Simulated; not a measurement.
# Li8I4Sn4, a composed functional: a self-consistent calculation at fixed positions

Program: an electronic-structure code (development build), plane waves with its own PAW datasets. The cell is a known structure type with other elements put in, at an estimated volume. It was generated, and needn't be a real material.

## Input

Lengths are in Å, energies in eV and positions fractional. Keys for the starting density, mixing and convergence are left out.

```yaml
crystal:
  lattice:
    - [6.821554, 0.0, 0.0]
    - [7.9e-05, 6.821554, 0.0]
    - [4.0e-05, 4.0e-05, 8.973904]
  atoms:
    - { symbol: Li, position: [0.7501, 0.2501, 0.66262] }
    - { symbol: Li, position: [0.2499, 0.7499, 0.66262] }
    - { symbol: Li, position: [0.2501, 0.2499, 0.66261] }
    - { symbol: Li, position: [0.7499, 0.7501, 0.66261] }
    - { symbol: Li, position: [0.2501, 0.7501, 0.16262] }
    - { symbol: Li, position: [0.7499, 0.2499, 0.16261] }
    - { symbol: Li, position: [0.7501, 0.7499, 0.16261] }
    - { symbol: Li, position: [0.2499, 0.2501, 0.16261] }
    - { symbol: I, position: [0.0, 0.0, 0.50689] }
    - { symbol: I, position: [0.5, 0.5, 0.50689] }
    - { symbol: I, position: [0.5, 0.5, 0.00689] }
    - { symbol: I, position: [0.0, 0.0, 0.00689] }
    - { symbol: Sn, position: [0.0, 0.5, 0.258] }
    - { symbol: Sn, position: [0.5, 0.0, 0.258] }
    - { symbol: Sn, position: [0.5, 0.0, 0.758] }
    - { symbol: Sn, position: [0.0, 0.5, 0.758] }
kpoints:
  mp_grid: { grid: [3, 3, 2], shift: [0.0, 0.0, 0.5] }
magnetization:
  spin_polarized: false
scf:
  occupations: { method: methfessel_paxton, width: 0.0197 }
  lower_state_search: "off"
hamiltonian:
  pseudopotentials: { kind: paw }
  xc: { exchange: r2scan, correlation: pbesol }
basis:
  ecutwfc: 500
```

## Result

- Free energy: -55987.1955 eV per cell, -3499.1997 eV per atom (its zero depends on the PAW datasets)
- Energy extrapolated to zero smearing: -55987.1958 eV per cell
- Valence electrons: 148
- k-points at the start of the run: 6
- Spin: not polarised

Electrons near each atom are the smooth valence density's integral over a sphere (radii in Å: Li 1.40, I 1.40, Sn 1.40). The spheres may overlap, only waves up to 11 Å⁻¹ are summed, and the values aren't ionic charges.

| Atom | Electrons |
|---|---|
| Li 1 | 2.80 |
| Li 2 | 2.80 |
| Li 3 | 2.80 |
| Li 4 | 2.80 |
| Li 5 | 2.80 |
| Li 6 | 2.80 |
| Li 7 | 2.80 |
| Li 8 | 2.80 |
| I 9 | 15.08 |
| I 10 | 15.08 |
| I 11 | 15.08 |
| I 12 | 15.08 |
| Sn 13 | 12.23 |
| Sn 14 | 12.23 |
| Sn 15 | 12.23 |
| Sn 16 | 12.23 |

Long-wave Fourier components of the smooth valence density, as its integral over the cell times exp(-iG·r), in electrons:

| h k l | d, Å | Re | Im |
|---|---|---|---|
| 1 1 0 | 4.824 | 10.5 | 0.00 |
| 1 -1 0 | 4.824 | 10.5 | 0.00 |
| 0 0 2 | 4.487 | 1.44 | -16.4 |
| 0 2 0 | 3.411 | 65.1 | 0.00 |
| 2 0 0 | 3.411 | 65.1 | 0.00 |
| 1 1 2 | 3.285 | 78.4 | -7.16 |
| 1 1 -2 | 3.285 | 78.4 | 7.16 |
| 1 -1 2 | 3.285 | 78.4 | -7.16 |
| 1 -1 -2 | 3.285 | 78.4 | 7.16 |
| 0 2 2 | 2.715 | 13.5 | 11.9 |
| 2 0 2 | 2.715 | 13.5 | 11.9 |
| 0 2 -2 | 2.715 | 13.5 | -11.9 |
| 2 0 -2 | 2.715 | 13.5 | -11.9 |

This state isn't known to be the ground state.
